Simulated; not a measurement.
# MnO6MoTl2, r2SCAN: a self-consistent calculation at fixed positions

Program: an electronic-structure code (development build), plane waves with its own PAW datasets. The cell is a known structure type with other elements put in, then strained and with its atoms displaced. It was generated, and needn't be a real material.

## Input

Lengths are in Å, energies in eV and positions fractional. Keys for the starting density, mixing and convergence are left out.

```yaml
crystal:
  lattice:
    - [-0.129752, 3.994744, 3.834506]
    - [3.877278, -0.107563, 3.812317]
    - [3.796059, 3.891337, -0.026344]
  atoms:
    - { symbol: Mn, position: [0.992595, 0.973861, 0.01481] }
    - { symbol: O, position: [0.717613, 0.249947, 0.27495] }
    - { symbol: O, position: [0.220495, 0.752323, 0.246404] }
    - { symbol: O, position: [0.265247, 0.728892, 0.749529] }
    - { symbol: O, position: [0.790771, 0.205719, 0.740674] }
    - { symbol: O, position: [0.258781, 0.28046, 0.730054] }
    - { symbol: O, position: [0.748814, 0.75687, 0.264881] }
    - { symbol: Mo, position: [0.46068, 0.516981, 0.509466] }
    - { symbol: Tl, position: [0.228988, 0.290474, 0.256822] }
    - { symbol: Tl, position: [0.74899, 0.7464, 0.779262] }
kpoints:
  mp_grid: { grid: [4, 4, 4], shift: [0.5, 0.0, 0.5] }
magnetization:
  spin_polarized: false
scf:
  occupations: { method: fermi_dirac }
  lower_state_search: "off"
hamiltonian:
  pseudopotentials: { kind: paw }
  xc: r2scan
basis:
  ecutwfc: 500
```

## Result

- Free energy: -35196.7757 eV per cell, -3519.6776 eV per atom (its zero depends on the PAW datasets)
- Energy extrapolated to zero smearing: -35196.6625 eV per cell
- Valence electrons: 91
- k-points at the start of the run: 32
- Spin: not polarised

Electrons near each atom are the smooth valence density's integral over a sphere (radii in Å: Mn 1.40, O 0.95, Mo 1.40, Tl 1.40). The spheres may overlap, only waves up to 11 Å⁻¹ are summed, and the values aren't ionic charges.

| Atom | Electrons |
|---|---|
| Mn 1 | 15.60 |
| O 2 | 5.67 |
| O 3 | 5.74 |
| O 4 | 5.83 |
| O 5 | 5.62 |
| O 6 | 5.88 |
| O 7 | 5.74 |
| Mo 8 | 14.08 |
| Tl 9 | 11.24 |
| Tl 10 | 11.22 |

Long-wave Fourier components of the smooth valence density, as its integral over the cell times exp(-iG·r), in electrons:

| h k l | d, Å | Re | Im |
|---|---|---|---|
| 1 0 0 | 4.611 | 4.02 | -1.89 |
| 0 1 0 | 4.575 | -0.52 | 3.61 |
| 0 0 1 | 4.455 | 1.27 | -0.74 |
| 1 1 1 | 4.414 | 2.88 | 0.69 |
| 1 0 1 | 3.993 | 13.9 | 1.64 |
| 0 1 1 | 3.897 | 13.7 | 3.97 |
| 1 1 0 | 3.836 | 13.4 | 8.11 |
| 1 -1 0 | 2.866 | 21.4 | 5.95 |
| 0 1 -1 | 2.768 | 20.5 | 3.73 |
| 2 1 1 | 2.764 | 20.5 | 4.03 |
| 1 0 -1 | 2.751 | 20.2 | 4.40 |
| 1 1 2 | 2.717 | 20.0 | -5.00 |
| 1 2 1 | 2.717 | 19.4 | 2.57 |
| 2 0 1 | 2.431 | -3.01 | -2.55 |

This state isn't known to be the ground state.
